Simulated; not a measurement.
# HoSb3, PBE0: a self-consistent calculation at fixed positions

Program: an electronic-structure code (development build), plane waves with its own PAW datasets. The cell is a known structure type with other elements put in, at an estimated volume. It was generated, and needn't be a real material.

## Input

Lengths are in Å, energies in eV and positions fractional. Keys for the starting density, mixing and convergence are left out.

```yaml
crystal:
  lattice:
    - [5.051109, 0.0, 0.0]
    - [0.0, 5.051109, 0.0]
    - [0.0, 0.0, 5.051109]
  atoms:
    - { symbol: Ho, position: [0.0, 0.0, 0.0] }
    - { symbol: Sb, position: [0.0, 0.5, 0.5] }
    - { symbol: Sb, position: [0.5, 0.0, 0.5] }
    - { symbol: Sb, position: [0.5, 0.5, 0.0] }
kpoints:
  mp_grid: { grid: [2, 2, 2], shift: [0, 0, 0] }
magnetization:
  spin_polarized: false
scf:
  occupations: { method: fermi_dirac }
hamiltonian:
  pseudopotentials: { kind: paw }
  xc: pbe0
basis:
  ecutwfc: 420
```

## Result

The hybrid ran on the mesh above. Its free energy and density were then corrected to a 4×4×4 mesh, by adding the change that a PBE run showed between the two meshes.

- Free energy: -30778.0431 eV per cell, -7694.5108 eV per atom (its zero depends on the PAW datasets)
- Valence electrons: 66
- Spin: not polarised

Electrons near each atom are the smooth valence density's integral over a sphere (radii in Å: Ho 1.40, Sb 1.40). The spheres may overlap, only waves up to 11 Å⁻¹ are summed, and the values aren't ionic charges.

| Atom | Electrons |
|---|---|
| Ho 1 | 18.62 |
| Sb 2 | 12.89 |
| Sb 3 | 12.89 |
| Sb 4 | 12.92 |

Long-wave Fourier components of the smooth valence density, as its integral over the cell times exp(-iG·r), in electrons:

| h k l | d, Å | Re | Im |
|---|---|---|---|
| 0 0 1 | 5.051 | 5.21 | 0.00 |
| 0 1 0 | 5.051 | 5.19 | 0.00 |
| 1 0 0 | 5.051 | 5.19 | 0.00 |
| 0 1 1 | 3.572 | 4.73 | 0.00 |
| 0 1 -1 | 3.572 | 4.74 | 0.00 |
| 1 0 1 | 3.572 | 4.73 | 0.00 |
| 1 0 -1 | 3.572 | 4.74 | 0.00 |
| 1 1 0 | 3.572 | 4.79 | 0.00 |
| 1 -1 0 | 3.572 | 4.79 | 0.00 |
| 1 1 1 | 2.916 | 39.0 | 0.00 |
| 1 1 -1 | 2.916 | 39.0 | 0.00 |
| 1 -1 1 | 2.916 | 39.0 | 0.00 |
| 1 -1 -1 | 2.916 | 39.0 | 0.00 |
| 0 0 2 | 2.526 | 34.4 | 0.00 |

A later search on this cell and these settings reached a state 150 meV per atom lower, so the state above isn't the ground state.
